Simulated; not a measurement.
# F6CdTi, r2SCAN: a self-consistent calculation at fixed positions

Program: an electronic-structure code (development build), plane waves with its own PAW datasets. The cell is strained, with displaced atoms. It was generated, and needn't be a real material.

## Input

Lengths are in Å, energies in eV and positions fractional. Keys for the starting density, mixing and convergence are left out.

```yaml
crystal:
  lattice:
    - [5.373274, -0.145395, 0.084661]
    - [-2.812553, 4.669649, 0.061867]
    - [-2.653899, 1.71119, 4.80207]
  atoms:
    - { symbol: F, position: [0.381817, 0.954351, 0.20021] }
    - { symbol: F, position: [0.028321, 0.205598, 0.215343] }
    - { symbol: F, position: [0.78181, 0.616443, 0.214869] }
    - { symbol: F, position: [0.623248, 0.043562, 0.788035] }
    - { symbol: F, position: [0.960675, 0.776937, 0.790336] }
    - { symbol: F, position: [0.209449, 0.372597, 0.789271] }
    - { symbol: Cd, position: [0.998188, 0.993179, 0.995666] }
    - { symbol: Ti, position: [0.495381, 0.51105, 0.487527] }
kpoints:
  mp_grid: { grid: [4, 4, 4], shift: [0.0, 0.5, 0.5] }
magnetization:
  spin_polarized: true
scf:
  occupations: { method: fermi_dirac }
hamiltonian:
  pseudopotentials: { kind: paw }
  xc: r2scan
basis:
  ecutwfc: 500
```

## Result

- Free energy: -15627.6451 eV per cell, -1953.4556 eV per atom (its zero depends on the PAW datasets)
- Energy extrapolated to zero smearing: -15627.6176 eV per cell
- Valence electrons: 74
- k-points at the start of the run: 32
- Spin: collinear
- Total spin moment of the cell: about 0.0 μB

Electrons near each atom are the smooth valence density's integral over a sphere (radii in Å: F 0.96, Cd 1.40, Ti 1.40). The spheres may overlap, only waves up to 11 Å⁻¹ are summed, and the values aren't ionic charges. The spin moments are the program's own, from other spheres that don't overlap.

| Atom | Electrons | Spin moment, μB |
|---|---|---|
| F 1 | 6.72 | -0.11 |
| F 2 | 6.69 | -0.09 |
| F 3 | 6.76 | -0.15 |
| F 4 | 6.72 | -0.13 |
| F 5 | 6.72 | -0.09 |
| F 6 | 6.78 | -0.17 |
| Cd 7 | 20.34 | -0.37 |
| Ti 8 | 9.94 | 0.95 |

Long-wave Fourier components of the smooth valence density, as the integral over the cell of the density times exp(-iG·r), in electrons:

| h k l | d, Å | Re | Im |
|---|---|---|---|
| 0 0 1 | 4.804 | 17.0 | -0.22 |
| 1 -1 -1 | 4.502 | 12.0 | -1.16 |
| 1 0 0 | 4.380 | 13.4 | 0.59 |
| 0 1 0 | 4.315 | 13.2 | 1.20 |
| 1 -1 0 | 3.975 | 24.2 | 0.44 |
| 0 1 1 | 3.954 | 25.2 | 1.16 |
| 1 0 -1 | 3.747 | 23.1 | -1.09 |
| 1 0 1 | 2.890 | 21.6 | 1.22 |
| 1 -1 -2 | 2.862 | 21.1 | -2.68 |
| 0 1 -1 | 2.772 | 20.9 | -0.45 |
| 1 -2 -1 | 2.723 | 5.07 | -0.01 |
| 2 -1 -1 | 2.683 | 3.11 | 0.14 |
| 1 1 0 | 2.596 | 5.01 | -0.08 |
| 0 1 2 | 2.493 | 1.88 | 0.01 |

This state isn't known to be the ground state.
